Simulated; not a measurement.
# Ge6Mn6Lu, r2SCAN: a self-consistent calculation at fixed positions

Program: an electronic-structure code (development build), plane waves with its own PAW datasets. The cell is disordered. It was generated, and needn't be a real material.

## Input

Lengths are in Å, energies in eV and positions fractional. Keys for the starting density, mixing and convergence are left out.

```yaml
crystal:
  lattice:
    - [6.096476, 0.244844, -0.254433]
    - [-0.899145, 5.530603, -0.053328]
    - [-0.001824, 0.262988, 6.427433]
  atoms:
    - { symbol: Ge, position: [0.360003, 0.044151, 0.615499] }
    - { symbol: Ge, position: [0.008819, 0.799351, 0.637403] }
    - { symbol: Ge, position: [0.905117, 0.118998, 0.158193] }
    - { symbol: Ge, position: [0.661274, 0.768929, 0.05544] }
    - { symbol: Mn, position: [0.518253, 0.43664, 0.803116] }
    - { symbol: Mn, position: [0.934548, 0.504442, 0.93879] }
    - { symbol: Mn, position: [0.665594, 0.882735, 0.430855] }
    - { symbol: Mn, position: [0.129077, 0.387858, 0.603178] }
    - { symbol: Mn, position: [0.77295, 0.089628, 0.784097] }
    - { symbol: Mn, position: [0.281695, 0.9925, 0.230754] }
    - { symbol: Lu, position: [0.617419, 0.38047, 0.361836] }
    - { symbol: Ge, position: [0.296334, 0.764283, 0.901926] }
    - { symbol: Ge, position: [0.212182, 0.540665, 0.238626] }
kpoints:
  mp_grid: { grid: [3, 3, 3], shift: [0.5, 0.0, 0.5] }
magnetization:
  spin_polarized: false
scf:
  occupations: { method: fermi_dirac }
  lower_state_search: "off"
hamiltonian:
  pseudopotentials: { kind: paw }
  xc: r2scan
basis:
  ecutwfc: 500
```

## Result

- Free energy: -63973.4482 eV per cell, -4921.0345 eV per atom (its zero depends on the PAW datasets)
- Energy extrapolated to zero smearing: -63973.0825 eV per cell
- Valence electrons: 199
- k-points at the start of the run: 14
- Spin: not polarised

Electrons near each atom are the smooth valence density's integral over a sphere (radii in Å: Ge 1.40, Mn 1.40, Lu 1.40). The spheres may overlap, only waves up to 11 Å⁻¹ are summed, and the values aren't ionic charges.

| Atom | Electrons |
|---|---|
| Ge 1 | 13.38 |
| Ge 2 | 13.24 |
| Ge 3 | 13.19 |
| Ge 4 | 13.35 |
| Mn 5 | 14.41 |
| Mn 6 | 14.70 |
| Mn 7 | 14.62 |
| Mn 8 | 14.39 |
| Mn 9 | 14.55 |
| Mn 10 | 14.47 |
| Lu 11 | 22.95 |
| Ge 12 | 13.46 |
| Ge 13 | 13.10 |

Long-wave Fourier components of the smooth valence density, as its integral over the cell times exp(-iG·r), in electrons:

| h k l | d, Å | Re | Im |
|---|---|---|---|
| 0 0 1 | 6.425 | -3.85 | 0.90 |
| 1 0 0 | 6.058 | -8.21 | 7.15 |
| 0 1 0 | 5.561 | -2.02 | 1.63 |
| 1 0 -1 | 4.491 | 7.01 | -4.82 |
| 1 -1 0 | 4.364 | -11.9 | 1.33 |
| 1 0 1 | 4.329 | 13.7 | 14.2 |
| 0 1 1 | 4.261 | -10.5 | 14.6 |
| 0 1 -1 | 4.151 | -4.02 | 17.8 |
| 1 1 0 | 3.873 | 8.82 | 5.90 |
| 1 -1 -1 | 3.692 | -11.4 | 21.2 |
| 1 -1 1 | 3.533 | -5.97 | 10.1 |
| 1 1 -1 | 3.325 | 23.7 | -11.8 |
| 1 1 1 | 3.309 | -2.89 | -19.8 |
| 0 0 2 | 3.213 | -17.5 | 4.20 |

This state isn't known to be the ground state.
